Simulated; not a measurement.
# SnPrAu, PBE: a self-consistent calculation at fixed positions

Program: an electronic-structure code (development build), plane waves with its own PAW datasets. The cell is a crystal's, with a point defect. It was generated, and needn't be a real material.

## Input

Lengths are in Å, energies in eV and positions fractional. Keys for the starting density, mixing and convergence are left out.

```yaml
crystal:
  lattice:
    - [-0.094546, 3.397759, 3.321525]
    - [3.337644, -0.030851, 3.257831]
    - [3.333275, 3.329696, -0.026482]
  atoms:
    - { symbol: Sn, position: [0.005183, 0.00733, 0.027055] }
    - { symbol: Pr, position: [0.487534, 0.463383, 0.546211] }
    - { symbol: Au, position: [0.248063, 0.227044, 0.352696] }
kpoints:
  mp_grid: { grid: [5, 5, 5], shift: [0.0, 0.0, 0.5] }
magnetization:
  spin_polarized: false
scf:
  occupations: { method: fermi_dirac }
  lower_state_search: "off"
hamiltonian:
  pseudopotentials: { kind: paw }
  xc: pbe
basis:
  ecutwfc: 420
```

## Result

- Free energy: -26109.0650 eV per cell, -8703.0217 eV per atom (its zero depends on the PAW datasets)
- Energy extrapolated to zero smearing: -26108.8410 eV per cell
- Valence electrons: 46
- k-points at the start of the run: 63
- Spin: not polarised

Electrons near each atom are the smooth valence density's integral over a sphere (radii in Å: Sn 1.40, Pr 1.40, Au 1.40). The spheres may overlap, only waves up to 11 Å⁻¹ are summed, and the values aren't ionic charges.

| Atom | Electrons |
|---|---|
| Sn 1 | 12.38 |
| Pr 2 | 10.58 |
| Au 3 | 18.13 |

Long-wave Fourier components of the smooth valence density, as the integral over the cell of the density times exp(-iG·r), in electrons:

| h k l | d, Å | Re | Im |
|---|---|---|---|
| 1 0 0 | 3.960 | 2.46 | -15.2 |
| 0 1 0 | 3.860 | 4.50 | -16.1 |
| 0 0 1 | 3.856 | -5.96 | -10.7 |
| 1 1 1 | 3.815 | 8.61 | 9.74 |
| 0 1 1 | 3.381 | 4.00 | 3.87 |
| 1 0 1 | 3.378 | 4.81 | 4.44 |
| 1 1 0 | 3.302 | 2.30 | -0.72 |
| 1 -1 0 | 2.425 | 19.7 | -1.73 |
| 1 0 -1 | 2.394 | 17.2 | 7.87 |
| 2 1 1 | 2.374 | 17.9 | -5.60 |
| 1 1 2 | 2.356 | 13.1 | -11.7 |
| 0 1 -1 | 2.349 | 15.7 | 8.95 |
| 1 2 1 | 2.331 | 17.7 | -3.95 |
| 1 -1 -1 | 2.068 | -0.98 | 6.97 |

This state isn't known to be the ground state. Spin polarisation was switched off, and a magnetic state may lie much lower.
